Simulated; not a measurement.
# Ag6Se4Rb2, PBE: a self-consistent calculation at fixed positions

Program: an electronic-structure code (development build), plane waves with its own PAW datasets. The cell is a slab in vacuum. It was generated, and needn't be a real material.

## Input

Lengths are in Å, energies in eV and positions fractional. Keys for the starting density, mixing and convergence are left out.

```yaml
crystal:
  lattice:
    - [9.150476, 0.0, 0.0]
    - [-1.093216, -4.20601, 0.0]
    - [0.0, 0.0, 18.52155]
  atoms:
    - { symbol: Ag, position: [0.389991, 0.201383, 0.321086] }
    - { symbol: Ag, position: [0.082116, 0.02921, 0.233493] }
    - { symbol: Se, position: [0.395959, 0.704847, 0.400448] }
    - { symbol: Se, position: [0.096837, 0.540129, 0.15974] }
    - { symbol: Ag, position: [0.369624, 0.686621, 0.217584] }
    - { symbol: Ag, position: [0.112038, 0.548596, 0.343529] }
    - { symbol: Ag, position: [0.647445, 0.787902, 0.306875] }
    - { symbol: Ag, position: [0.837599, 0.414184, 0.250347] }
    - { symbol: Se, position: [0.570602, 0.303636, 0.195465] }
    - { symbol: Se, position: [0.917937, 0.96083, 0.368171] }
    - { symbol: Rb, position: [0.301387, 0.14146, 0.03388] }
    - { symbol: Rb, position: [0.797665, 0.922954, 0.078838] }
kpoints:
  mp_grid: { grid: [2, 4, 1], shift: [0.5, 0.5, 0.0] }
magnetization:
  spin_polarized: false
scf:
  occupations: { method: fermi_dirac }
  lower_state_search: "off"
hamiltonian:
  pseudopotentials: { kind: paw }
  xc: pbe
basis:
  ecutwfc: 420
```

## Result

- Free energy: -73956.7181 eV per cell, -6163.0598 eV per atom (its zero depends on the PAW datasets)
- Energy extrapolated to zero smearing: -73956.6439 eV per cell
- Valence electrons: 196
- k-points at the start of the run: 4
- Spin: not polarised

Electrons near each atom are the smooth valence density's integral over a sphere (radii in Å: Ag 1.40, Se 1.40, Rb 1.40). The spheres may overlap, only waves up to 11 Å⁻¹ are summed, and the values aren't ionic charges.

| Atom | Electrons |
|---|---|
| Ag 1 | 18.03 |
| Ag 2 | 18.06 |
| Se 3 | 14.88 |
| Se 4 | 15.04 |
| Ag 5 | 17.97 |
| Ag 6 | 17.94 |
| Ag 7 | 17.97 |
| Ag 8 | 17.99 |
| Se 9 | 14.95 |
| Se 10 | 14.83 |
| Rb 11 | 7.44 |
| Rb 12 | 7.45 |

Long-wave Fourier components of the smooth valence density, as its integral over the cell times exp(-iG·r), in electrons:

| h k l | d, Å | Re | Im |
|---|---|---|---|
| 0 0 1 | 18.521 | -13.1 | -161 |
| 0 0 2 | 9.261 | -87.5 | 27.8 |
| 1 0 0 | 8.856 | 1.55 | -19.3 |
| 1 0 1 | 7.990 | -8.10 | -0.54 |
| 1 0 -1 | 7.990 | 15.7 | 4.56 |
| 1 0 2 | 6.401 | 1.27 | -6.34 |
| 1 0 -2 | 6.401 | -5.84 | 3.82 |
| 0 0 3 | 6.174 | 28.4 | 27.5 |
| 1 0 3 | 5.065 | -10.1 | -1.03 |
| 1 0 -3 | 5.065 | 5.54 | 4.04 |
| 0 0 4 | 4.630 | 0.22 | -5.73 |
| 2 0 0 | 4.428 | 14.4 | 9.27 |
| 2 0 1 | 4.307 | -10.6 | -28.5 |
| 2 0 -1 | 4.307 | -12.1 | 2.98 |

This state isn't known to be the ground state.
